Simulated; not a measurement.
# Pb6Cl24, PBEsol: a self-consistent calculation at fixed positions

Program: an electronic-structure code (development build), plane waves with its own PAW datasets. The cell is a slab in vacuum. It was generated, and needn't be a real material.

## Input

Lengths are in Å, energies in eV and positions fractional. Keys for the starting density, mixing and convergence are left out.

```yaml
crystal:
  lattice:
    - [5.699142, 0.0, 0.0]
    - [-3.161348, -9.25368, 0.0]
    - [0.0, 0.0, 34.93929034]
  atoms:
    - { symbol: Pb, position: [0.657423, 0.668171, 0.40641918] }
    - { symbol: Pb, position: [0.074854, 0.595146, 0.58124441] }
    - { symbol: Pb, position: [0.490009, 0.517666, 0.75672088] }
    - { symbol: Pb, position: [0.935706, 0.210703, 0.31961092] }
    - { symbol: Pb, position: [0.352226, 0.134906, 0.49424071] }
    - { symbol: Pb, position: [0.767109, 0.048804, 0.66968674] }
    - { symbol: Cl, position: [0.407569, 0.627235, 0.34982115] }
    - { symbol: Cl, position: [0.818367, 0.551338, 0.52786166] }
    - { symbol: Cl, position: [0.226818, 0.473272, 0.70194115] }
    - { symbol: Cl, position: [0.991916, 0.783173, 0.28655549] }
    - { symbol: Cl, position: [0.410747, 0.699415, 0.46082082] }
    - { symbol: Cl, position: [0.819306, 0.624125, 0.63942764] }
    - { symbol: Cl, position: [0.190706, 0.245992, 0.37543356] }
    - { symbol: Cl, position: [0.608216, 0.171082, 0.5508115] }
    - { symbol: Cl, position: [0.017702, 0.0816, 0.72486777] }
    - { symbol: Cl, position: [0.188812, 0.175836, 0.26302652] }
    - { symbol: Cl, position: [0.597101, 0.093378, 0.43898599] }
    - { symbol: Cl, position: [0.010588, 0.010027, 0.6117374] }
    - { symbol: Cl, position: [0.016892, 0.863657, 0.39494626] }
    - { symbol: Cl, position: [0.434308, 0.792078, 0.57013596] }
    - { symbol: Cl, position: [0.831103, 0.712425, 0.74580787] }
    - { symbol: Cl, position: [0.394965, 0.551028, 0.24327913] }
    - { symbol: Cl, position: [0.803238, 0.468838, 0.41704382] }
    - { symbol: Cl, position: [0.22029, 0.39206, 0.593878] }
    - { symbol: Cl, position: [0.569648, 0.012233, 0.3279695] }
    - { symbol: Cl, position: [0.994191, 0.932118, 0.50652025] }
    - { symbol: Cl, position: [0.417553, 0.850074, 0.68104992] }
    - { symbol: Cl, position: [0.782364, 0.408691, 0.3072641] }
    - { symbol: Cl, position: [0.201607, 0.327223, 0.48197399] }
    - { symbol: Cl, position: [0.608124, 0.24075, 0.65908452] }
kpoints:
  mp_grid: { grid: [4, 2, 1], shift: [0.5, 0.0, 0.0] }
magnetization:
  spin_polarized: false
scf:
  occupations: { method: fermi_dirac, width: 0.1117 }
  lower_state_search: "off"
hamiltonian:
  pseudopotentials: { kind: paw }
  xc: pbesol
efield:
  axis: 3
  dipole_correction: true
  amplitude: -0.047
basis:
  ecutwfc: 420
```

## Result

- Free energy: -96001.1433 eV per cell, -3200.0381 eV per atom (its zero depends on the PAW datasets)
- Energy extrapolated to zero smearing: -96000.8924 eV per cell
- Valence electrons: 252
- k-points at the start of the run: 4
- Spin: not polarised

Electrons near each atom are the smooth valence density's integral over a sphere (radii in Å: Pb 1.40, Cl 1.28). The spheres may overlap, only waves up to 11 Å⁻¹ are summed, and the values aren't ionic charges.

| Atom | Electrons |
|---|---|
| Pb 1 | 12.12 |
| Pb 2 | 12.09 |
| Pb 3 | 12.11 |
| Pb 4 | 12.05 |
| Pb 5 | 12.08 |
| Pb 6 | 12.12 |
| Cl 7 | 6.12 |
| Cl 8 | 6.18 |
| Cl 9 | 6.20 |
| Cl 10 | 5.85 |
| Cl 11 | 6.12 |
| Cl 12 | 6.07 |
| Cl 13 | 6.14 |
| Cl 14 | 6.13 |
| Cl 15 | 6.17 |
| Cl 16 | 6.03 |
| Cl 17 | 6.09 |
| Cl 18 | 6.07 |
| Cl 19 | 6.17 |
| Cl 20 | 6.16 |
| Cl 21 | 6.27 |
| Cl 22 | 5.84 |
| Cl 23 | 6.15 |
| Cl 24 | 6.13 |
| Cl 25 | 6.14 |
| Cl 26 | 6.15 |
| Cl 27 | 6.18 |
| Cl 28 | 6.11 |
| Cl 29 | 6.16 |
| Cl 30 | 6.15 |

Long-wave Fourier components of the smooth valence density, as the integral over the cell of the density times exp(-iG·r), in electrons:

| h k l | d, Å | Re | Im |
|---|---|---|---|
| 0 0 1 | 34.939 | -150 | 8.39 |
| 0 0 2 | 17.470 | -12.3 | 1.13 |
| 0 0 3 | 11.646 | 45.1 | -7.93 |
| 0 1 0 | 9.254 | -9.56 | -2.51 |
| 0 1 1 | 8.945 | -12.7 | -0.40 |
| 0 1 -1 | 8.945 | 9.02 | 3.82 |
| 0 0 4 | 8.735 | 10.4 | -2.62 |
| 0 1 2 | 8.177 | 10.4 | -2.43 |
| 0 1 -2 | 8.177 | 5.51 | 7.56 |
| 0 1 3 | 7.245 | 18.1 | -0.51 |
| 0 1 -3 | 7.245 | -2.65 | -8.16 |
| 0 0 5 | 6.988 | -21.0 | 8.08 |
| 0 1 4 | 6.352 | -10.2 | 2.45 |
| 0 1 -4 | 6.352 | 3.30 | -22.1 |

This state isn't known to be the ground state.
